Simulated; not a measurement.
# O4H4Na4, PBEsol: a self-consistent calculation at fixed positions

Program: an electronic-structure code (development build), plane waves with its own PAW datasets. The cell is a slab in vacuum. It was generated, and needn't be a real material.

## Input

Lengths are in Å, energies in eV and positions fractional. Keys for the starting density, mixing and convergence are left out.

```yaml
crystal:
  lattice:
    - [3.336136, 0.0, 0.0]
    - [-0.107899, 5.860203, 0.0]
    - [0.0, 0.0, 22.61050377]
  atoms:
    - { symbol: O, position: [0.262415, 0.298835, 0.45118539] }
    - { symbol: O, position: [0.20594, 0.42025, 0.59833145] }
    - { symbol: O, position: [0.742955, 0.796298, 0.40586396] }
    - { symbol: O, position: [0.742822, 0.895555, 0.54881955] }
    - { symbol: H, position: [0.22112, 0.440775, 0.43735083] }
    - { symbol: H, position: [0.227736, 0.568335, 0.58423279] }
    - { symbol: H, position: [0.729887, 0.66009, 0.41603069] }
    - { symbol: H, position: [0.714752, 0.750125, 0.56450653] }
    - { symbol: Na, position: [0.258252, 0.899603, 0.4726382] }
    - { symbol: Na, position: [0.219679, 0.030083, 0.62406853] }
    - { symbol: Na, position: [0.722192, 0.189791, 0.37593147] }
    - { symbol: Na, position: [0.710194, 0.296821, 0.52306828] }
kpoints:
  mp_grid: { grid: [5, 3, 1], shift: [0.0, 0.5, 0.0] }
magnetization:
  spin_polarized: false
scf:
  occupations: { method: fermi_dirac }
  lower_state_search: "off"
hamiltonian:
  pseudopotentials: { kind: paw }
  xc: pbesol
efield:
  axis: 3
  dipole_correction: true
basis:
  ecutwfc: 420
```

## Result

- Free energy: -8211.8880 eV per cell, -684.3240 eV per atom (its zero depends on the PAW datasets)
- Energy extrapolated to zero smearing: -8211.8867 eV per cell
- Valence electrons: 64
- k-points at the start of the run: 8
- Spin: not polarised

Electrons near each atom are the smooth valence density's integral over a sphere (radii in Å: O 0.95, H 0.66, Na 1.40). The spheres may overlap, only waves up to 11 Å⁻¹ are summed, and the values aren't ionic charges.

| Atom | Electrons |
|---|---|
| O 1 | 5.87 |
| O 2 | 5.80 |
| O 3 | 5.92 |
| O 4 | 5.83 |
| H 5 | 1.25 |
| H 6 | 1.18 |
| H 7 | 1.50 |
| H 8 | 1.18 |
| Na 9 | 8.45 |
| Na 10 | 8.22 |
| Na 11 | 8.24 |
| Na 12 | 8.42 |

Long-wave Fourier components of the smooth valence density, as its integral over the cell times exp(-iG·r), in electrons:

| h k l | d, Å | Re | Im |
|---|---|---|---|
| 0 0 1 | 22.610 | -55.2 | -0.08 |
| 0 0 2 | 11.305 | 33.2 | 0.30 |
| 0 0 3 | 7.537 | -8.25 | -0.70 |
| 0 1 0 | 5.860 | 12.4 | -9.45 |
| 0 1 1 | 5.673 | -10.2 | 7.36 |
| 0 1 -1 | 5.673 | -9.76 | 7.51 |
| 0 0 4 | 5.653 | -8.88 | 1.15 |
| 0 1 2 | 5.203 | 4.08 | -2.07 |
| 0 1 -2 | 5.203 | 4.62 | -3.38 |
| 0 1 3 | 4.626 | 2.69 | -3.41 |
| 0 1 -3 | 4.626 | -0.52 | 0.11 |
| 0 0 5 | 4.522 | 13.0 | -1.45 |
| 0 1 4 | 4.068 | -6.19 | 5.74 |
| 0 1 -4 | 4.068 | -0.04 | 0.05 |

This state isn't known to be the ground state.
